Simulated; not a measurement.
# Cu2Cl4Ca4O4, PBE +U: a self-consistent calculation at fixed positions

Program: an electronic-structure code (development build), plane waves with its own PAW datasets. The cell matches entry 1550295 of the Crystallography Open Database, at 1.039 times its volume per atom.

## Input

Lengths are in Å, energies in eV and positions fractional. Keys for the starting density, mixing and convergence are left out.

```yaml
crystal:
  lattice:
    - [0.0, 0.0, 15.22532984]
    - [-3.91772113, 3.91772113, 0.0]
    - [1.95886057, 1.95886057, -7.61266492]
  atoms:
    - { symbol: Cu, position: [0.0, 0.5, 0.0], spin: 0.42 }
    - { symbol: Cu, position: [0.5, 0.0, 0.0], spin: -0.42 }
    - { symbol: Cl, position: [0.31738, 0.0, 0.0] }
    - { symbol: Cl, position: [0.81738, 0.5, 0.0] }
    - { symbol: Cl, position: [0.18262, 0.5, 0.0] }
    - { symbol: Cl, position: [0.68262, 0.0, 0.0] }
    - { symbol: Ca, position: [0.10434, 0.0, 0.0] }
    - { symbol: Ca, position: [0.60434, 0.5, 0.0] }
    - { symbol: Ca, position: [0.39566, 0.5, 0.0] }
    - { symbol: Ca, position: [0.89566, 0.0, 0.0] }
    - { symbol: O, position: [0.25, 0.25, 0.5] }
    - { symbol: O, position: [0.75, 0.75, 0.5] }
    - { symbol: O, position: [0.25, 0.75, 0.5] }
    - { symbol: O, position: [0.75, 0.25, 0.5] }
kpoints:
  mp_grid: { grid: [4, 3, 6], shift: [0.0, 0.0, 0.0] }
magnetization:
  spin_polarized: true
scf:
  occupations: { method: cold, width: 0.1332 }
  lower_state_search: "off"
hamiltonian:
  pseudopotentials: { kind: paw }
  xc: pbe
  hubbard:
    projectors: all-electron-ortho-atomic
    sites: [{ species: Cu, l: d, u_eff: 3.31 }]
basis:
  ecutwfc: 420
```

## Result

- Free energy: -27122.7995 eV per cell, -1937.3428 eV per atom (its zero depends on the PAW datasets)
- Valence electrons: 130
- Spin: collinear
- Total spin moment of the cell: about 0.0 μB

Electrons near each atom are the smooth valence density's integral over a sphere (radii in Å: Cu 1.40, Cl 1.28, Ca 1.40, O 0.95). The spheres may overlap, only waves up to 11 Å⁻¹ are summed, and the values aren't ionic charges. The spin moments are the program's own, from other spheres that don't overlap.

| Atom | Electrons | Spin moment, μB |
|---|---|---|
| Cu 1 | 19.10 | 0.46 |
| Cu 2 | 19.10 | -0.46 |
| Cl 3 | 6.24 | 0.01 |
| Cl 4 | 6.24 | -0.01 |
| Cl 5 | 6.24 | -0.01 |
| Cl 6 | 6.24 | 0.01 |
| Ca 7 | 8.43 | 0.00 |
| Ca 8 | 8.43 | 0.00 |
| Ca 9 | 8.43 | 0.00 |
| Ca 10 | 8.43 | 0.00 |
| O 11 | 5.67 | 0.00 |
| O 12 | 5.67 | 0.00 |
| O 13 | 5.67 | 0.00 |
| O 14 | 5.67 | 0.00 |

Long-wave Fourier components of the smooth valence density, as its integral over the cell times exp(-iG·r), in electrons:

| h k l | d, Å | Re | Im |
|---|---|---|---|
| 2 0 -1 | 7.613 | 51.7 | 0.00 |
| 4 0 -2 | 3.806 | 26.8 | 0.00 |
| 1 1 0 | 3.794 | -18.1 | 0.00 |
| 1 1 -1 | 3.794 | -18.1 | 0.00 |
| 1 -1 0 | 3.794 | -18.1 | 0.00 |
| 1 -1 -1 | 3.794 | -18.1 | 0.00 |
| 3 1 -2 | 3.101 | -23.9 | 0.00 |
| 3 -1 -2 | 3.101 | -23.9 | 0.00 |
| 3 1 -1 | 3.101 | -23.9 | 0.00 |
| 3 -1 -1 | 3.101 | -23.9 | 0.00 |
| 0 0 1 | 2.770 | 44.2 | 0.00 |
| 0 2 0 | 2.770 | 44.2 | 0.00 |
| 2 0 0 | 2.603 | 8.50 | 0.00 |
| 2 0 -2 | 2.603 | 8.50 | 0.00 |

This state isn't known to be the ground state.
